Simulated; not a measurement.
# TbBi, PBE: a self-consistent calculation at fixed positions

Program: an electronic-structure code (development build), plane waves with its own PAW datasets. The cell is strained, with displaced atoms. It was generated, and needn't be a real material.

## Input

Lengths are in Å, energies in eV and positions fractional. Keys for the starting density, mixing and convergence are left out.

```yaml
crystal:
  lattice:
    - [-0.042548, 3.074821, 3.117467]
    - [3.141657, -0.04294, 3.117859]
    - [3.162727, 3.096283, -0.06401]
  atoms:
    - { symbol: Tb, position: [0.983498, 0.017359, 0.035613] }
    - { symbol: Bi, position: [0.543496, 0.501973, 0.516952] }
kpoints:
  mp_grid: { grid: [5, 5, 5], shift: [0.5, 0.0, 0.5] }
magnetization:
  spin_polarized: false
scf:
  occupations: { method: fermi_dirac }
  lower_state_search: "off"
hamiltonian:
  pseudopotentials: { kind: paw }
  xc: pbe
basis:
  ecutwfc: 420
```

## Result

- Free energy: -22336.7660 eV per cell, -11168.3830 eV per atom (its zero depends on the PAW datasets)
- Energy extrapolated to zero smearing: -22336.3491 eV per cell
- Valence electrons: 34
- k-points at the start of the run: 63
- Spin: not polarised

Electrons near each atom are the smooth valence density's integral over a sphere (radii in Å: Tb 1.40, Bi 1.40). The spheres may overlap, only waves up to 11 Å⁻¹ are summed, and the values aren't ionic charges.

| Atom | Electrons |
|---|---|
| Tb 1 | 16.87 |
| Bi 2 | 13.08 |

Long-wave Fourier components of the smooth valence density, as its integral over the cell times exp(-iG·r), in electrons:

| h k l | d, Å | Re | Im |
|---|---|---|---|
| 0 0 1 | 3.670 | 3.40 | -1.93 |
| 0 1 0 | 3.638 | 3.60 | -1.33 |
| 1 0 0 | 3.636 | 3.96 | 3.97 |
| 1 1 1 | 3.572 | 4.05 | 0.63 |
| 0 1 1 | 3.173 | 19.8 | -4.95 |
| 1 1 0 | 3.149 | 20.0 | -2.42 |
| 1 0 1 | 3.107 | 19.4 | -4.47 |
| 1 0 -1 | 2.258 | 13.8 | 2.01 |
| 0 1 -1 | 2.235 | 14.0 | 1.51 |
| 1 -1 0 | 2.228 | 13.7 | 0.53 |
| 1 2 1 | 2.213 | 13.1 | -4.95 |
| 1 1 2 | 2.212 | 12.4 | -6.31 |
| 2 1 1 | 2.189 | 12.6 | -4.21 |
| 1 -1 -1 | 1.919 | 2.74 | 3.74 |

This state isn't known to be the ground state.
